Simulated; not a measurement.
# H2Sc2C, Hartree-Fock: a self-consistent calculation at fixed positions

Program: an electronic-structure code (development build), plane waves with its own PAW datasets. The cell is a known structure type with other elements put in, then strained and with its atoms displaced. It was generated, and needn't be a real material.

## Input

Lengths are in Å, energies in eV and positions fractional. Keys for the starting density, mixing and convergence are left out.

```yaml
crystal:
  lattice:
    - [1.732328, 2.999983, 0.016927]
    - [-1.673902, 2.966251, -0.034698]
    - [0.084695, -0.016832, 5.653305]
  atoms:
    - { symbol: H, position: [0.341484, 0.390248, 0.625184] }
    - { symbol: H, position: [0.677601, 0.683463, 0.413422] }
    - { symbol: Sc, position: [0.375078, 0.295785, 0.245247] }
    - { symbol: Sc, position: [0.640837, 0.679725, 0.787929] }
    - { symbol: C, position: [0.972744, 0.094002, 0.022297] }
kpoints:
  mp_grid: { grid: [4, 5, 2], shift: [0, 0, 0] }
magnetization:
  spin_polarized: false
scf:
  occupations: { method: gaussian, width: 0.0387 }
hamiltonian:
  pseudopotentials: { kind: paw }
  xc: hf
basis:
  ecutwfc: 420
```

## Result

The hybrid ran on the mesh above. Its free energy and density were then corrected to a 6×6×3 mesh, by adding the change that a PBE run showed between the two meshes.

- Free energy: -4508.8413 eV per cell, -901.7683 eV per atom (its zero depends on the PAW datasets)
- Valence electrons: 28
- k-points at the start of the run: 22
- Spin: not polarised

Electrons near each atom are the smooth valence density's integral over a sphere (radii in Å: H 0.66, Sc 1.40, C 1.06). The spheres may overlap, only waves up to 11 Å⁻¹ are summed, and the values aren't ionic charges.

| Atom | Electrons |
|---|---|
| H 1 | 0.76 |
| H 2 | 0.75 |
| Sc 3 | 9.47 |
| Sc 4 | 9.42 |
| C 5 | 3.90 |

Long-wave Fourier components of the smooth valence density, as its integral over the cell times exp(-iG·r), in electrons:

| h k l | d, Å | Re | Im |
|---|---|---|---|
| 0 0 1 | 5.651 | 4.72 | -0.61 |
| 1 1 0 | 2.983 | -3.83 | -1.02 |
| 1 0 0 | 2.982 | -6.52 | 0.92 |
| 0 1 0 | 2.932 | -3.17 | -1.56 |
| 0 0 2 | 2.826 | -8.38 | 1.58 |
| 1 0 1 | 2.663 | -5.39 | 1.21 |
| 1 1 -1 | 2.645 | -6.86 | -2.21 |
| 0 1 -1 | 2.634 | 11.4 | 0.70 |
| 1 1 1 | 2.631 | 10.5 | -1.76 |
| 1 0 -1 | 2.613 | 8.86 | 1.06 |
| 0 1 1 | 2.572 | -7.54 | -1.65 |
| 1 0 2 | 2.075 | 3.85 | -0.75 |
| 0 1 -2 | 2.065 | 6.55 | 0.94 |
| 1 1 -2 | 2.058 | 1.70 | 0.30 |

This state isn't known to be the ground state.
